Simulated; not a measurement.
# Zn2Bi2Ba2, r2SCAN: a self-consistent calculation at fixed positions

Program: an electronic-structure code (development build), plane waves with its own PAW datasets. The cell is a known structure type with other elements put in, at an estimated volume. It was generated, and needn't be a real material.

## Input

Lengths are in Å, energies in eV and positions fractional. Keys for the starting density, mixing and convergence are left out.

```yaml
crystal:
  lattice:
    - [4.7633, 0.0, 0.0]
    - [-2.38165, 4.125141, 0.0]
    - [0.0, 0.0, 9.645658]
  atoms:
    - { symbol: Zn, position: [0.3333, 0.6667, 0.75] }
    - { symbol: Zn, position: [0.6666, 0.3333, 0.25] }
    - { symbol: Bi, position: [0.3333, 0.6667, 0.25] }
    - { symbol: Bi, position: [0.6666, 0.3333, 0.75] }
    - { symbol: Ba, position: [0.0, 0.0, 0.0] }
    - { symbol: Ba, position: [0.0, 0.0, 0.5] }
kpoints:
  mp_grid: { grid: [4, 4, 2], shift: [0.0, 0.0, 0.5] }
magnetization:
  spin_polarized: false
scf:
  occupations: { method: fermi_dirac }
  lower_state_search: "off"
hamiltonian:
  pseudopotentials: { kind: paw }
  xc: r2scan
basis:
  ecutwfc: 500
```

## Result

- Free energy: -43406.2645 eV per cell, -7234.3774 eV per atom (its zero depends on the PAW datasets)
- Energy extrapolated to zero smearing: -43406.1993 eV per cell
- Valence electrons: 74
- k-points at the start of the run: 7
- Spin: not polarised

Electrons near each atom are the smooth valence density's integral over a sphere (radii in Å: Zn 1.40, Bi 1.40, Ba 1.40). The spheres may overlap, only waves up to 11 Å⁻¹ are summed, and the values aren't ionic charges.

| Atom | Electrons |
|---|---|
| Zn 1 | 11.22 |
| Zn 2 | 11.22 |
| Bi 3 | 13.01 |
| Bi 4 | 13.01 |
| Ba 5 | 7.38 |
| Ba 6 | 7.38 |

Long-wave Fourier components of the smooth valence density, as its integral over the cell times exp(-iG·r), in electrons:

| h k l | d, Å | Re | Im |
|---|---|---|---|
| 0 0 2 | 4.823 | -31.0 | 0.00 |
| 0 1 0 | 4.125 | -9.59 | 0.00 |
| 1 0 0 | 4.125 | -9.61 | -0.01 |
| 1 -1 0 | 4.125 | -9.61 | -0.01 |
| 0 1 1 | 3.793 | 0.72 | 0.00 |
| 0 1 -1 | 3.793 | -0.72 | 0.00 |
| 1 0 1 | 3.793 | -0.72 | 0.00 |
| 1 0 -1 | 3.793 | 0.72 | 0.00 |
| 1 -1 1 | 3.793 | 0.72 | 0.00 |
| 1 -1 -1 | 3.793 | -0.72 | 0.00 |
| 0 1 2 | 3.135 | 24.3 | 0.00 |
| 0 1 -2 | 3.135 | 24.3 | 0.00 |
| 1 0 2 | 3.135 | 24.3 | 0.01 |
| 1 0 -2 | 3.135 | 24.3 | 0.01 |

This state isn't known to be the ground state.
